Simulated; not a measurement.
# As2Mn2Rb2, PBE0: a self-consistent calculation at fixed positions

Program: an electronic-structure code (development build), plane waves with its own PAW datasets. The cell is strained, with displaced atoms. It was generated, and needn't be a real material.

## Input

Lengths are in Å, energies in eV and positions fractional. Keys for the starting density, mixing and convergence are left out.

```yaml
crystal:
  lattice:
    - [4.357145, 0.00816, 0.012927]
    - [0.00816, 4.345119, -0.01376]
    - [0.023691, -0.025219, 7.998195]
  atoms:
    - { symbol: As, position: [0.004826, 0.499241, 0.172735], spin: 0.0 }
    - { symbol: As, position: [0.525476, 0.024184, 0.817084], spin: 0.0 }
    - { symbol: Mn, position: [0.020842, 0.02003, 0.000946], spin: 4.5 }
    - { symbol: Mn, position: [0.499759, 0.494354, 0.000687], spin: 4.5 }
    - { symbol: Rb, position: [0.009535, 0.494341, 0.644976], spin: 0.0 }
    - { symbol: Rb, position: [0.49645, 0.010722, 0.347456], spin: 0.0 }
kpoints:
  mp_grid: { grid: [4, 4, 3], shift: [0, 0, 0] }
magnetization:
  spin_polarized: true
scf:
  occupations: { method: fermi_dirac }
hamiltonian:
  pseudopotentials: { kind: paw }
  xc: pbe0
basis:
  ecutwfc: 420
```

## Result

- Free energy: -24053.8163 eV per cell, -4008.9694 eV per atom (its zero depends on the PAW datasets)
- Energy extrapolated to zero smearing: -24053.8163 eV per cell
- Valence electrons: 78
- k-points at the start of the run: 26
- Spin: collinear
- Total spin moment of the cell: about 0.0 μB

Electrons near each atom are the smooth valence density's integral over a sphere (radii in Å: As 1.40, Mn 1.40, Rb 1.40). The spheres may overlap, only waves up to 11 Å⁻¹ are summed, and the values aren't ionic charges. The spin moments are the program's own, from other spheres that don't overlap.

| Atom | Electrons | Spin moment, μB |
|---|---|---|
| As 1 | 14.30 | 0.00 |
| As 2 | 14.24 | 0.00 |
| Mn 3 | 14.10 | -4.19 |
| Mn 4 | 14.11 | 4.20 |
| Rb 5 | 7.51 | 0.00 |
| Rb 6 | 7.50 | 0.00 |

Long-wave Fourier components of the smooth valence density, as its integral over the cell times exp(-iG·r), in electrons:

| h k l | d, Å | Re | Im |
|---|---|---|---|
| 0 0 1 | 7.998 | 31.3 | 0.05 |
| 1 0 0 | 4.357 | 0.04 | -0.52 |
| 0 1 0 | 4.345 | -0.25 | -4.53 |
| 0 0 2 | 3.999 | 5.64 | -1.35 |
| 1 0 1 | 3.836 | -1.44 | -13.0 |
| 0 1 -1 | 3.828 | -2.01 | -14.6 |
| 1 0 -1 | 3.817 | 2.29 | 11.6 |
| 0 1 1 | 3.808 | 0.81 | 9.93 |
| 1 1 0 | 3.083 | -8.21 | 1.47 |
| 1 -1 0 | 3.071 | -8.28 | 0.06 |
| 1 0 2 | 2.955 | -0.41 | -25.6 |
| 0 1 -2 | 2.952 | -2.56 | -23.8 |
| 1 0 -2 | 2.938 | 2.80 | 21.1 |
| 0 1 2 | 2.933 | -0.17 | 22.7 |

This state isn't known to be the ground state.
